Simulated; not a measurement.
# Ge8Na8Al8, a composed functional: a self-consistent calculation at fixed positions

Program: an electronic-structure code (development build), plane waves with its own PAW datasets. The cell is a crystal's, with a point defect. It was generated, and needn't be a real material.

## Input

Lengths are in Å, energies in eV and positions fractional. Keys for the starting density, mixing and convergence are left out.

```yaml
crystal:
  lattice:
    - [8.247197, -0.259494, 0.276988]
    - [-0.259494, 8.420856, -0.234745]
    - [4.370619, -0.339096, 7.762625]
  atoms:
    - { symbol: Ge, position: [0.299963, 0.129554, 0.63753] }
    - { symbol: Na, position: [0.309869, 0.642871, 0.612767] }
    - { symbol: Na, position: [0.814435, 0.11561, 0.628337] }
    - { symbol: Na, position: [0.7889, 0.633867, 0.629008] }
    - { symbol: Na, position: [0.158521, 0.357046, 0.40899] }
    - { symbol: Na, position: [0.177816, 0.891623, 0.404433] }
    - { symbol: Na, position: [0.674349, 0.378678, 0.361713] }
    - { symbol: Na, position: [0.673553, 0.88586, 0.378693] }
    - { symbol: Ge, position: [0.001818, 0.117594, 0.201034] }
    - { symbol: Na, position: [0.010632, 0.639623, 0.200543] }
    - { symbol: Ge, position: [0.536615, 0.121148, 0.211107] }
    - { symbol: Ge, position: [0.52143, 0.602913, 0.201755] }
    - { symbol: Ge, position: [0.48486, 0.383937, 0.764722] }
    - { symbol: Ge, position: [0.467275, 0.87722, 0.805847] }
    - { symbol: Ge, position: [0.958926, 0.370015, 0.7732] }
    - { symbol: Ge, position: [0.965097, 0.860084, 0.779846] }
    - { symbol: Al, position: [0.394531, 0.125981, 0.987145] }
    - { symbol: Al, position: [0.356228, 0.615648, 0.025749] }
    - { symbol: Al, position: [0.91816, 0.15536, 0.974929] }
    - { symbol: Al, position: [0.873788, 0.616829, 0.998443] }
    - { symbol: Al, position: [0.115827, 0.407478, 0.018372] }
    - { symbol: Al, position: [0.125807, 0.869816, 0.995387] }
    - { symbol: Al, position: [0.641898, 0.352931, 0.989116] }
    - { symbol: Al, position: [0.617902, 0.887216, 0.012079] }
kpoints:
  mp_grid: { grid: [3, 2, 3], shift: [0.0, 0.0, 0.0] }
magnetization:
  spin_polarized: false
scf:
  occupations: { method: fermi_dirac }
  lower_state_search: "off"
hamiltonian:
  pseudopotentials: { kind: paw }
  xc:
    exchange: { pbe: { weight: 1.0, kappa: 1.278, mu: 0.186 } }
    correlation: pbe
basis:
  ecutwfc: 420
```

## Result

- Free energy: -50398.0092 eV per cell, -2099.9171 eV per atom (its zero depends on the PAW datasets)
- Energy extrapolated to zero smearing: -50397.8803 eV per cell
- Valence electrons: 208
- k-points at the start of the run: 10
- Spin: not polarised

Electrons near each atom are the smooth valence density's integral over a sphere (radii in Å: Ge 1.40, Na 1.40, Al 1.40). The spheres may overlap, only waves up to 11 Å⁻¹ are summed, and the values aren't ionic charges.

| Atom | Electrons |
|---|---|
| Ge 1 | 12.46 |
| Na 2 | 8.25 |
| Na 3 | 8.28 |
| Na 4 | 8.29 |
| Na 5 | 8.26 |
| Na 6 | 8.25 |
| Na 7 | 8.30 |
| Na 8 | 8.24 |
| Ge 9 | 12.94 |
| Na 10 | 8.78 |
| Ge 11 | 12.99 |
| Ge 12 | 12.99 |
| Ge 13 | 12.81 |
| Ge 14 | 13.04 |
| Ge 15 | 13.09 |
| Ge 16 | 12.93 |
| Al 17 | 2.02 |
| Al 18 | 2.07 |
| Al 19 | 2.11 |
| Al 20 | 2.15 |
| Al 21 | 2.06 |
| Al 22 | 2.12 |
| Al 23 | 2.22 |
| Al 24 | 2.08 |

Long-wave Fourier components of the smooth valence density, as the integral over the cell of the density times exp(-iG·r), in electrons:

| h k l | d, Å | Re | Im |
|---|---|---|---|
| 0 1 0 | 8.400 | 7.85 | -6.86 |
| 0 0 1 | 7.604 | -9.45 | 11.5 |
| 1 0 1 | 7.433 | 5.29 | 10.2 |
| 1 0 0 | 7.049 | -5.23 | 1.98 |
| 1 -1 1 | 5.800 | 2.20 | 1.80 |
| 0 1 -1 | 5.790 | 0.59 | 4.50 |
| 0 1 1 | 5.496 | -3.33 | 2.52 |
| 1 -1 0 | 5.472 | 5.30 | -2.46 |
| 1 1 1 | 5.359 | 4.92 | -7.06 |
| 1 1 0 | 5.330 | 3.52 | -6.70 |
| 1 0 2 | 4.443 | 2.56 | -11.3 |
| 0 2 0 | 4.200 | 1.15 | 0.27 |
| 1 0 -1 | 4.198 | -7.32 | 1.17 |
| 2 0 1 | 4.112 | -6.03 | -0.41 |

This state isn't known to be the ground state.
